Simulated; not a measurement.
# Sr4O6Cl2Ti2, r2SCAN: a self-consistent calculation at fixed positions

Program: an electronic-structure code (development build), plane waves with its own PAW datasets. The cell is a known structure type with other elements put in, at an estimated volume. It was generated, and needn't be a real material.

## Input

Lengths are in Å, energies in eV and positions fractional. Keys for the starting density, mixing and convergence are left out.

```yaml
crystal:
  lattice:
    - [3.90586718, 0.0, 0.0]
    - [0.0, 3.90586718, 0.0]
    - [0.0, 0.0, 14.98335461]
  atoms:
    - { symbol: Sr, position: [0.25, 0.25, 0.34372] }
    - { symbol: Sr, position: [0.75, 0.75, 0.65628] }
    - { symbol: O, position: [0.75, 0.25, 0.2311] }
    - { symbol: O, position: [0.25, 0.75, 0.2311] }
    - { symbol: O, position: [0.25, 0.75, 0.7689] }
    - { symbol: O, position: [0.75, 0.25, 0.7689] }
    - { symbol: Cl, position: [0.75, 0.75, 0.4264] }
    - { symbol: Cl, position: [0.25, 0.25, 0.5736] }
    - { symbol: O, position: [0.75, 0.75, 0.0734] }
    - { symbol: O, position: [0.25, 0.25, 0.9266] }
    - { symbol: Sr, position: [0.25, 0.25, 0.09083] }
    - { symbol: Sr, position: [0.75, 0.75, 0.90917] }
    - { symbol: Ti, position: [0.75, 0.75, 0.2103] }
    - { symbol: Ti, position: [0.25, 0.25, 0.7897] }
kpoints:
  mp_grid: { grid: [5, 5, 2], shift: [0.0, 0.0, 0.0] }
magnetization:
  spin_polarized: false
scf:
  occupations: { method: fermi_dirac, width: 0.1249 }
  lower_state_search: "off"
hamiltonian:
  pseudopotentials: { kind: paw }
  xc: r2scan
basis:
  ecutwfc: 500
```

## Result

- Free energy: -24834.7733 eV per cell, -1773.9124 eV per atom (its zero depends on the PAW datasets)
- Energy extrapolated to zero smearing: -24834.5574 eV per cell
- Valence electrons: 114
- k-points at the start of the run: 12
- Spin: not polarised

Electrons near each atom are the smooth valence density's integral over a sphere (radii in Å: Sr 1.40, O 0.95, Cl 1.28, Ti 1.40). The spheres may overlap, only waves up to 11 Å⁻¹ are summed, and the values aren't ionic charges.

| Atom | Electrons |
|---|---|
| Sr 1 | 8.07 |
| Sr 2 | 8.07 |
| O 3 | 5.77 |
| O 4 | 5.77 |
| O 5 | 5.77 |
| O 6 | 5.77 |
| Cl 7 | 6.27 |
| Cl 8 | 6.27 |
| O 9 | 5.66 |
| O 10 | 5.66 |
| Sr 11 | 8.05 |
| Sr 12 | 8.05 |
| Ti 13 | 11.67 |
| Ti 14 | 11.67 |

Long-wave Fourier components of the smooth valence density, as its integral over the cell times exp(-iG·r), in electrons:

| h k l | d, Å | Re | Im |
|---|---|---|---|
| 0 0 1 | 14.983 | 12.6 | 0.00 |
| 0 0 2 | 7.492 | -26.4 | 0.00 |
| 0 0 3 | 4.995 | -8.86 | 0.00 |
| 0 1 1 | 3.780 | 8.92 | 0.00 |
| 0 1 -1 | 3.780 | -8.92 | 0.00 |
| 1 0 1 | 3.780 | 8.92 | 0.00 |
| 1 0 -1 | 3.780 | -8.92 | 0.00 |
| 0 0 4 | 3.746 | 6.29 | 0.00 |
| 0 1 2 | 3.463 | 8.98 | 0.00 |
| 0 1 -2 | 3.463 | -8.98 | 0.00 |
| 1 0 2 | 3.463 | 8.98 | 0.00 |
| 1 0 -2 | 3.463 | -8.98 | 0.00 |
| 0 1 3 | 3.077 | -5.69 | 0.00 |
| 0 1 -3 | 3.077 | 5.69 | 0.00 |

This state isn't known to be the ground state.
